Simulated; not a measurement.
# Br8Th2, r2SCAN: a self-consistent calculation at fixed positions

Program: an electronic-structure code (development build), plane waves with its own PAW datasets. The cell is a known structure type with other elements put in, at an estimated volume. It was generated, and needn't be a real material.

## Input

Lengths are in Å, energies in eV and positions fractional. Keys for the starting density, mixing and convergence are left out.

```yaml
crystal:
  lattice:
    - [-4.391834, 4.391834, 3.870909]
    - [4.391834, -4.391834, 3.870909]
    - [4.391834, 4.391834, -3.870909]
  atoms:
    - { symbol: Br, position: [0.196, 0.916, 0.28], spin: 0.1 }
    - { symbol: Br, position: [0.666, 0.886, 0.22], spin: 0.1 }
    - { symbol: Br, position: [0.636, 0.916, 0.72], spin: 0.1 }
    - { symbol: Br, position: [0.666, 0.446, 0.78], spin: 0.1 }
    - { symbol: Br, position: [0.554, 0.334, 0.22], spin: 0.1 }
    - { symbol: Br, position: [0.084, 0.804, 0.72], spin: 0.1 }
    - { symbol: Br, position: [0.114, 0.334, 0.78], spin: 0.1 }
    - { symbol: Br, position: [0.084, 0.364, 0.28], spin: 0.1 }
    - { symbol: Th, position: [0.0, 0.0, 0.0], spin: 0.1 }
    - { symbol: Th, position: [0.75, 0.25, 0.5], spin: 0.1 }
kpoints:
  mp_grid: { grid: [3, 3, 3], shift: [0.5, 0.5, 0.5] }
magnetization:
  spin_polarized: true
scf:
  occupations: { method: fermi_dirac, width: 0.0708 }
hamiltonian:
  pseudopotentials: { kind: paw }
  xc: r2scan
basis:
  ecutwfc: 500
total_charge: 1.0
```

## Result

- Free energy: -48851.9016 eV per cell, -4885.1902 eV per atom (its zero depends on the PAW datasets)
- Energy extrapolated to zero smearing: -48851.8348 eV per cell
- Valence electrons: 79
- k-points at the start of the run: 6
- Spin: collinear, with every site's spin moment under 0.01 μB

Electrons near each atom are the smooth valence density's integral over a sphere (radii in Å: Br 1.40, Th 1.40). The spheres may overlap, only waves up to 11 Å⁻¹ are summed, and the values aren't ionic charges.

| Atom | Electrons |
|---|---|
| Br 1 | 6.21 |
| Br 2 | 6.21 |
| Br 3 | 6.21 |
| Br 4 | 6.21 |
| Br 5 | 6.21 |
| Br 6 | 6.21 |
| Br 7 | 6.21 |
| Br 8 | 6.21 |
| Th 9 | 8.80 |
| Th 10 | 8.80 |

Long-wave Fourier components of the smooth valence density, as its integral over the cell times exp(-iG·r), in electrons:

| h k l | d, Å | Re | Im |
|---|---|---|---|
| 0 1 0 | 5.808 | 9.57 | -9.57 |
| 0 1 -1 | 5.808 | 9.57 | 9.57 |
| 1 0 0 | 5.808 | 9.57 | 9.57 |
| 1 0 -1 | 5.808 | 9.57 | -9.57 |
| 1 -1 1 | 4.392 | 14.3 | 0.00 |
| 1 -1 -1 | 4.392 | 14.3 | 0.00 |
| 0 1 1 | 3.503 | 0.71 | 0.71 |
| 0 1 -2 | 3.503 | 0.71 | -0.71 |
| 1 0 1 | 3.503 | 0.71 | -0.71 |
| 1 0 -2 | 3.503 | 0.71 | 0.71 |
| 1 -2 0 | 3.503 | 0.71 | -0.71 |
| 1 -2 1 | 3.503 | 0.71 | 0.71 |
| 2 -1 0 | 3.503 | 0.71 | -0.71 |
| 2 -1 -1 | 3.503 | 0.71 | 0.71 |

This state isn't known to be the ground state.
